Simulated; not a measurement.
# K2Bi2Sb2, a composed functional: a self-consistent calculation at fixed positions

Program: an electronic-structure code (development build), plane waves with its own PAW datasets. The cell is a known structure type with other elements put in, at an estimated volume. It was generated, and needn't be a real material.

## Input

Lengths are in Å, energies in eV and positions fractional. Keys for the starting density, mixing and convergence are left out.

```yaml
crystal:
  lattice:
    - [4.847222, 0.0, 0.0]
    - [-2.423611, 4.197822, 0.0]
    - [0.0, 0.0, 11.210535]
  atoms:
    - { symbol: K, position: [0.0, 0.0, 0.0] }
    - { symbol: K, position: [0.0, 0.0, 0.5] }
    - { symbol: Bi, position: [0.3333, 0.6667, 0.75] }
    - { symbol: Bi, position: [0.6666, 0.3333, 0.25] }
    - { symbol: Sb, position: [0.3333, 0.6667, 0.25] }
    - { symbol: Sb, position: [0.6666, 0.3333, 0.75] }
kpoints:
  mp_grid: { grid: [4, 4, 2], shift: [0.0, 0.0, 0.0] }
magnetization:
  spin_polarized: false
scf:
  occupations: { method: fermi_dirac }
  lower_state_search: "off"
hamiltonian:
  pseudopotentials: { kind: paw }
  xc: { exchange: r2scan, correlation: pbesol }
basis:
  ecutwfc: 500
```

## Result

- Free energy: -40960.5800 eV per cell, -6826.7633 eV per atom (its zero depends on the PAW datasets)
- Energy extrapolated to zero smearing: -40960.5220 eV per cell
- Valence electrons: 78
- k-points at the start of the run: 14
- Spin: not polarised

Electrons near each atom are the smooth valence density's integral over a sphere (radii in Å: K 1.40, Bi 1.40, Sb 1.40). The spheres may overlap, only waves up to 11 Å⁻¹ are summed, and the values aren't ionic charges.

| Atom | Electrons |
|---|---|
| K 1 | 7.81 |
| K 2 | 7.81 |
| Bi 3 | 12.96 |
| Bi 4 | 12.96 |
| Sb 5 | 13.22 |
| Sb 6 | 13.22 |

Long-wave Fourier components of the smooth valence density, as its integral over the cell times exp(-iG·r), in electrons:

| h k l | d, Å | Re | Im |
|---|---|---|---|
| 0 0 2 | 5.605 | -35.1 | 0.00 |
| 0 1 0 | 4.198 | -9.11 | 0.00 |
| 1 0 0 | 4.198 | -9.12 | -0.01 |
| 1 -1 0 | 4.198 | -9.12 | -0.01 |
| 0 1 1 | 3.931 | 1.25 | 0.00 |
| 0 1 -1 | 3.931 | -1.25 | 0.00 |
| 1 0 1 | 3.931 | -1.25 | 0.00 |
| 1 0 -1 | 3.931 | 1.25 | 0.00 |
| 1 -1 1 | 3.931 | 1.25 | 0.00 |
| 1 -1 -1 | 3.931 | -1.25 | 0.00 |
| 0 1 2 | 3.360 | 29.6 | 0.00 |
| 0 1 -2 | 3.360 | 29.6 | 0.00 |
| 1 0 2 | 3.360 | 29.6 | 0.01 |
| 1 0 -2 | 3.360 | 29.6 | 0.01 |

This state isn't known to be the ground state.
